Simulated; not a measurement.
# Sr8Bi4, r2SCAN: a self-consistent calculation at fixed positions

Program: an electronic-structure code (development build), plane waves with its own PAW datasets. The cell is a slab in vacuum. It was generated, and needn't be a real material.

## Input

Lengths are in Å, energies in eV and positions fractional. Keys for the starting density, mixing and convergence are left out.

```yaml
crystal:
  lattice:
    - [5.00974, 0.0, 0.0]
    - [-0.056243, 5.005898, 0.0]
    - [0.0, 0.0, 24.87063]
  atoms:
    - { symbol: Sr, position: [0.357247, 0.076114, 0.061121] }
    - { symbol: Sr, position: [0.975646, 0.534751, 0.401034] }
    - { symbol: Sr, position: [0.898447, 0.613002, 0.047284] }
    - { symbol: Sr, position: [0.537415, 0.026703, 0.397157] }
    - { symbol: Sr, position: [0.510572, 0.533459, 0.174282] }
    - { symbol: Sr, position: [0.996337, 0.10347, 0.534605] }
    - { symbol: Sr, position: [0.984214, 0.101166, 0.28191] }
    - { symbol: Sr, position: [0.470129, 0.583837, 0.633866] }
    - { symbol: Bi, position: [0.455856, 0.618412, 0.312601] }
    - { symbol: Bi, position: [0.98454, 0.035222, 0.655548] }
    - { symbol: Bi, position: [0.974944, 0.093861, 0.151245] }
    - { symbol: Bi, position: [0.562201, 0.509143, 0.499487] }
kpoints:
  mp_grid: { grid: [4, 4, 1], shift: [0.5, 0.0, 0.0] }
magnetization:
  spin_polarized: false
scf:
  occupations: { method: fermi_dirac }
  lower_state_search: "off"
hamiltonian:
  pseudopotentials: { kind: paw }
  xc: r2scan
basis:
  ecutwfc: 500
```

## Result

- Free energy: -78091.5255 eV per cell, -6507.6271 eV per atom (its zero depends on the PAW datasets)
- Energy extrapolated to zero smearing: -78091.3806 eV per cell
- Valence electrons: 140
- k-points at the start of the run: 8
- Spin: not polarised

Electrons near each atom are the smooth valence density's integral over a sphere (radii in Å: Sr 1.40, Bi 1.40). The spheres may overlap, only waves up to 11 Å⁻¹ are summed, and the values aren't ionic charges.

| Atom | Electrons |
|---|---|
| Sr 1 | 8.11 |
| Sr 2 | 8.10 |
| Sr 3 | 8.03 |
| Sr 4 | 8.12 |
| Sr 5 | 8.00 |
| Sr 6 | 8.05 |
| Sr 7 | 8.01 |
| Sr 8 | 7.95 |
| Bi 9 | 13.09 |
| Bi 10 | 12.94 |
| Bi 11 | 13.08 |
| Bi 12 | 13.04 |

Long-wave Fourier components of the smooth valence density, as the integral over the cell of the density times exp(-iG·r), in electrons:

| h k l | d, Å | Re | Im |
|---|---|---|---|
| 0 0 1 | 24.871 | -31.2 | -40.6 |
| 0 0 2 | 12.435 | 7.63 | -27.8 |
| 0 0 3 | 8.290 | 10.3 | -8.65 |
| 0 0 4 | 6.218 | -16.2 | -4.85 |
| 1 0 0 | 5.009 | 2.71 | 5.67 |
| 0 1 0 | 5.006 | 0.32 | -2.34 |
| 0 0 5 | 4.974 | -12.8 | -7.49 |
| 1 0 1 | 4.911 | 9.82 | 1.25 |
| 1 0 -1 | 4.911 | 9.09 | -12.0 |
| 0 1 1 | 4.907 | 9.22 | 4.27 |
| 0 1 -1 | 4.907 | 9.14 | -7.63 |
| 1 0 2 | 4.647 | -4.52 | -11.8 |
| 1 0 -2 | 4.647 | -4.22 | 22.3 |
| 0 1 2 | 4.644 | -18.0 | -16.7 |

This state isn't known to be the ground state.
